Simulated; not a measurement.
# Ba3In2Br2O5, r2SCAN: a self-consistent calculation at fixed positions

Program: an electronic-structure code (development build), plane waves with its own PAW datasets. The cell is a known structure type with other elements put in, at an estimated volume, with no exact symmetry. It was generated, and needn't be a real material.

## Input

Lengths are in Å, energies in eV and positions fractional. Keys for the starting density, mixing and convergence are left out.

```yaml
crystal:
  lattice:
    - [0.08345569, 4.17981836, 0.01489004]
    - [4.20275323, 0.08345569, 0.04882088]
    - [1.99476243, 2.08639426, -12.63102769]
  atoms:
    - { symbol: Ba, position: [0.520778, 0.487124, 0.001354] }
    - { symbol: Ba, position: [0.345955, 0.331756, 0.314355] }
    - { symbol: Ba, position: [0.670097, 0.674469, 0.690313] }
    - { symbol: In, position: [0.082962, 0.092468, 0.841884] }
    - { symbol: In, position: [0.91998, 0.93333, 0.154706] }
    - { symbol: Br, position: [0.19846, 0.189692, 0.590364] }
    - { symbol: Br, position: [0.793366, 0.787102, 0.410091] }
    - { symbol: O, position: [0.591658, 0.08867, 0.825814] }
    - { symbol: O, position: [0.10425, 0.583161, 0.822163] }
    - { symbol: O, position: [0.442972, 0.915478, 0.179361] }
    - { symbol: O, position: [0.911579, 0.417145, 0.180189] }
    - { symbol: O, position: [0.002524, 0.99023, 0.000659] }
kpoints:
  mp_grid: { grid: [4, 4, 2], shift: [0.5, 0.0, 0.0] }
magnetization:
  spin_polarized: false
scf:
  occupations: { method: fermi_dirac }
  lower_state_search: "off"
hamiltonian:
  pseudopotentials: { kind: paw }
  xc: r2scan
basis:
  ecutwfc: 500
```

## Result

- Free energy: -37560.7478 eV per cell, -3130.0623 eV per atom (its zero depends on the PAW datasets)
- Energy extrapolated to zero smearing: -37560.7478 eV per cell
- Valence electrons: 100
- k-points at the start of the run: 16
- Spin: not polarised

Electrons near each atom are the smooth valence density's integral over a sphere (radii in Å: Ba 1.40, In 1.40, Br 1.40, O 0.95). The spheres may overlap, only waves up to 11 Å⁻¹ are summed, and the values aren't ionic charges.

| Atom | Electrons |
|---|---|
| Ba 1 | 7.34 |
| Ba 2 | 7.43 |
| Ba 3 | 7.43 |
| In 4 | 11.85 |
| In 5 | 11.96 |
| Br 6 | 6.20 |
| Br 7 | 6.20 |
| O 8 | 5.73 |
| O 9 | 5.73 |
| O 10 | 5.74 |
| O 11 | 5.71 |
| O 12 | 5.80 |

Long-wave Fourier components of the smooth valence density, as its integral over the cell times exp(-iG·r), in electrons:

| h k l | d, Å | Re | Im |
|---|---|---|---|
| 0 0 1 | 12.660 | 21.2 | 0.02 |
| 0 0 2 | 6.330 | -15.3 | 0.28 |
| 0 0 3 | 4.220 | -17.3 | -0.51 |
| 0 1 0 | 4.158 | 13.7 | -1.24 |
| 0 1 1 | 4.127 | 12.0 | -1.04 |
| 1 0 0 | 4.126 | 12.4 | 1.43 |
| 1 0 1 | 4.117 | 13.4 | 1.67 |
| 0 1 -1 | 3.795 | 5.31 | -0.76 |
| 1 0 -1 | 3.753 | 3.57 | 0.04 |
| 1 0 2 | 3.734 | 6.96 | -0.50 |
| 0 1 2 | 3.725 | 6.04 | -0.98 |
| 0 1 -2 | 3.270 | -7.08 | 1.70 |
| 1 0 -2 | 3.233 | -7.35 | 0.70 |
| 1 0 3 | 3.212 | -5.55 | -0.39 |

This state isn't known to be the ground state.
